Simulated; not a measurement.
# Ti2O6Th, PBE: a self-consistent calculation at fixed positions

Program: an electronic-structure code (development build), plane waves with its own PAW datasets. The cell matches entry 2310475 of the Crystallography Open Database, at 1.027 times its volume per atom.

## Input

Lengths are in Å, energies in eV and positions fractional. Keys for the starting density, mixing and convergence are left out.

```yaml
crystal:
  lattice:
    - [0.0, 3.857944, 0.0]
    - [4.954593, -1.928972, 0.0]
    - [-1.530547, 1.928972, -6.21804]
  atoms:
    - { symbol: Ti, position: [0.822, 0.2495, 0.6055] }
    - { symbol: Ti, position: [0.178, 0.7505, 0.3945] }
    - { symbol: O, position: [0.298, 0.185, 0.589] }
    - { symbol: O, position: [0.702, 0.815, 0.411] }
    - { symbol: Th, position: [0.0, 0.0, 0.0] }
    - { symbol: O, position: [0.974, 0.634, 0.686] }
    - { symbol: O, position: [0.026, 0.366, 0.314] }
    - { symbol: O, position: [0.66, 0.203, 0.883] }
    - { symbol: O, position: [0.34, 0.797, 0.117] }
kpoints:
  mp_grid: { grid: [5, 4, 3], shift: [0.0, 0.5, 0.5] }
magnetization:
  spin_polarized: false
scf:
  occupations: { method: fermi_dirac }
  lower_state_search: "off"
hamiltonian:
  pseudopotentials: { kind: paw }
  xc: pbe
basis:
  ecutwfc: 420
```

## Result

- Free energy: -21652.4548 eV per cell, -2405.8283 eV per atom (its zero depends on the PAW datasets)
- Energy extrapolated to zero smearing: -21652.4548 eV per cell
- Valence electrons: 72
- k-points at the start of the run: 30
- Spin: not polarised

Electrons near each atom are the smooth valence density's integral over a sphere (radii in Å: Ti 1.40, O 0.95, Th 1.40). The spheres may overlap, only waves up to 11 Å⁻¹ are summed, and the values aren't ionic charges.

| Atom | Electrons |
|---|---|
| Ti 1 | 12.02 |
| Ti 2 | 12.02 |
| O 3 | 5.72 |
| O 4 | 5.72 |
| Th 5 | 8.55 |
| O 6 | 5.75 |
| O 7 | 5.75 |
| O 8 | 5.76 |
| O 9 | 5.76 |

Long-wave Fourier components of the smooth valence density, as its integral over the cell times exp(-iG·r), in electrons:

| h k l | d, Å | Re | Im |
|---|---|---|---|
| 0 0 1 | 6.218 | -13.1 | 0.00 |
| 0 1 0 | 4.811 | 7.53 | 0.00 |
| 0 1 -1 | 4.340 | -7.61 | 0.00 |
| 1 0 0 | 3.525 | 13.5 | 0.00 |
| 1 -1 1 | 3.525 | 13.5 | 0.00 |
| 0 1 1 | 3.429 | 20.2 | 0.00 |
| 1 0 1 | 3.362 | -16.4 | 0.00 |
| 1 -1 0 | 3.362 | -16.4 | 0.00 |
| 0 0 2 | 3.109 | 6.18 | 0.00 |
| 0 1 -2 | 2.953 | 17.5 | 0.00 |
| 1 0 -1 | 2.837 | 3.54 | 0.00 |
| 1 -1 2 | 2.837 | 3.54 | 0.00 |
| 1 0 2 | 2.598 | -4.72 | 0.00 |
| 1 -1 -1 | 2.598 | -4.72 | 0.00 |

This state isn't known to be the ground state.
